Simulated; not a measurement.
# Rh2Fe2, r2SCAN with spin-orbit coupling: a self-consistent calculation at fixed positions

Program: an electronic-structure code (development build), plane waves with its own PAW datasets. The cell is strained, with displaced atoms. It was generated, and needn't be a real material.

## Input

Lengths are in Å, energies in eV and positions fractional. Keys for the starting density, mixing and convergence are left out.

```yaml
crystal:
  lattice:
    - [5.854953, 0.041929, -0.074154]
    - [0.020965, 2.886494, 0.009457]
    - [-0.037077, 0.009457, 2.961703]
  atoms:
    - { symbol: Rh, position: [0.257067, 0.50039, 0.491816], spin: 1, spin_axis: [0.52494, 0.13226, -0.8408] }
    - { symbol: Rh, position: [0.754827, 0.496403, 0.509382], spin: 1, spin_axis: [0.52494, 0.13226, -0.8408] }
    - { symbol: Fe, position: [0.996789, 0.980459, 0.995188], spin: 4, spin_axis: [0.52494, 0.13226, -0.8408] }
    - { symbol: Fe, position: [0.501725, 0.017954, 0.004057], spin: 4, spin_axis: [0.52494, 0.13226, -0.8408] }
kpoints:
  mp_grid: { grid: [3, 6, 6], shift: [0.5, 0.5, 0.0] }
magnetization:
  noncollinear: true
  spin_orbit: true
scf:
  occupations: { method: fermi_dirac }
hamiltonian:
  pseudopotentials: { kind: paw_fr }
  xc: r2scan
basis:
  ecutwfc: 500
```

## Result

- Free energy: -21786.8117 eV per cell, -5446.7029 eV per atom (its zero depends on the PAW datasets)
- Energy extrapolated to zero smearing: -21786.7656 eV per cell
- Valence electrons: 66
- k-points at the start of the run: 108
- Spin: spinor wavefunctions
- Total spin moment of the cell: about (4.6, 1.2, -7.4) μB

Electrons near each atom are the smooth valence density's integral over a sphere (radii in Å: Rh 1.40, Fe 1.40). The spheres may overlap, only waves up to 11 Å⁻¹ are summed, and the values aren't ionic charges. The spin moments are the program's own, under a smooth weight round each atom that overlaps its neighbours', so an atom can show some of a neighbour's spin and they needn't add up to the total.

| Atom | Electrons | Spin moment (x, y, z), μB |
|---|---|---|
| Rh 1 | 16.59 | 0.55, 0.14, -0.88 |
| Rh 2 | 16.63 | 0.55, 0.14, -0.89 |
| Fe 3 | 15.90 | 1.70, 0.43, -2.72 |
| Fe 4 | 15.92 | 1.70, 0.43, -2.72 |

Long-wave Fourier components of the smooth valence density, as the integral over the cell of the density times exp(-iG·r), in electrons:

| h k l | d, Å | Re | Im |
|---|---|---|---|
| 1 0 0 | 5.853 | -0.21 | 0.45 |
| 0 0 1 | 2.961 | 1.38 | 0.14 |
| 2 0 0 | 2.927 | 1.48 | 1.79 |
| 0 1 0 | 2.886 | 1.35 | -0.10 |
| 1 0 -1 | 2.669 | 1.20 | -0.30 |
| 1 0 1 | 2.616 | -0.92 | 0.94 |
| 1 1 0 | 2.604 | 0.34 | 2.75 |
| 1 -1 0 | 2.574 | -0.10 | -2.10 |
| 2 0 -1 | 2.108 | 31.8 | -0.89 |
| 0 1 1 | 2.074 | 31.1 | 0.21 |
| 2 1 0 | 2.070 | 31.0 | -0.66 |
| 0 1 -1 | 2.060 | 30.9 | 0.24 |
| 2 0 1 | 2.056 | 30.9 | -0.88 |
| 2 -1 0 | 2.040 | 30.6 | -1.08 |

This state isn't known to be the ground state.
